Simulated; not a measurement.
# PbRu2, r2SCAN: a self-consistent calculation at fixed positions

Program: an electronic-structure code (development build), plane waves with its own PAW datasets. The cell is a known structure type with other elements put in, then strained and with its atoms displaced. It was generated, and needn't be a real material.

## Input

Lengths are in Å, energies in eV and positions fractional. Keys for the starting density, mixing and convergence are left out.

```yaml
crystal:
  lattice:
    - [-0.073247, 2.84258, 2.853953]
    - [2.875477, -0.070696, 2.851402]
    - [2.893656, 2.858209, -0.088876]
  atoms:
    - { symbol: Pb, position: [0.014029, 0.100537, 0.886773] }
    - { symbol: Ru, position: [0.255704, 0.302217, 0.23849] }
    - { symbol: Ru, position: [0.779052, 0.808879, 0.65371] }
kpoints:
  mp_grid: { grid: [5, 5, 5], shift: [0.5, 0.0, 0.5] }
magnetization:
  spin_polarized: false
scf:
  occupations: { method: fermi_dirac }
  lower_state_search: "off"
hamiltonian:
  pseudopotentials: { kind: paw }
  xc: r2scan
basis:
  ecutwfc: 500
```

## Result

- Free energy: -23696.4832 eV per cell, -7898.8277 eV per atom (its zero depends on the PAW datasets)
- Energy extrapolated to zero smearing: -23696.4099 eV per cell
- Valence electrons: 46
- k-points at the start of the run: 63
- Spin: not polarised

Electrons near each atom are the smooth valence density's integral over a sphere (radii in Å: Pb 1.40, Ru 1.40). The spheres may overlap, only waves up to 11 Å⁻¹ are summed, and the values aren't ionic charges.

| Atom | Electrons |
|---|---|
| Pb 1 | 13.14 |
| Ru 2 | 15.66 |
| Ru 3 | 15.57 |

Long-wave Fourier components of the smooth valence density, as its integral over the cell times exp(-iG·r), in electrons:

| h k l | d, Å | Re | Im |
|---|---|---|---|
| 0 0 1 | 3.397 | 0.99 | 3.60 |
| 1 0 0 | 3.372 | 9.91 | -0.91 |
| 0 1 0 | 3.369 | 7.17 | -5.10 |
| 1 1 1 | 3.260 | 11.7 | -0.49 |
| 0 1 1 | 2.920 | -11.1 | 0.79 |
| 1 1 0 | 2.895 | -11.3 | 3.46 |
| 1 0 1 | 2.884 | -12.0 | 0.07 |
| 1 0 -1 | 2.089 | 13.8 | -8.36 |
| 0 1 -1 | 2.075 | 10.1 | -11.9 |
| 1 -1 0 | 2.072 | 15.9 | 5.27 |
| 1 1 2 | 2.032 | 13.8 | 5.17 |
| 1 2 1 | 2.024 | 14.0 | -7.91 |
| 2 1 1 | 2.013 | 15.7 | -3.08 |
| 1 -1 -1 | 1.778 | 0.41 | -0.28 |

This state isn't known to be the ground state.
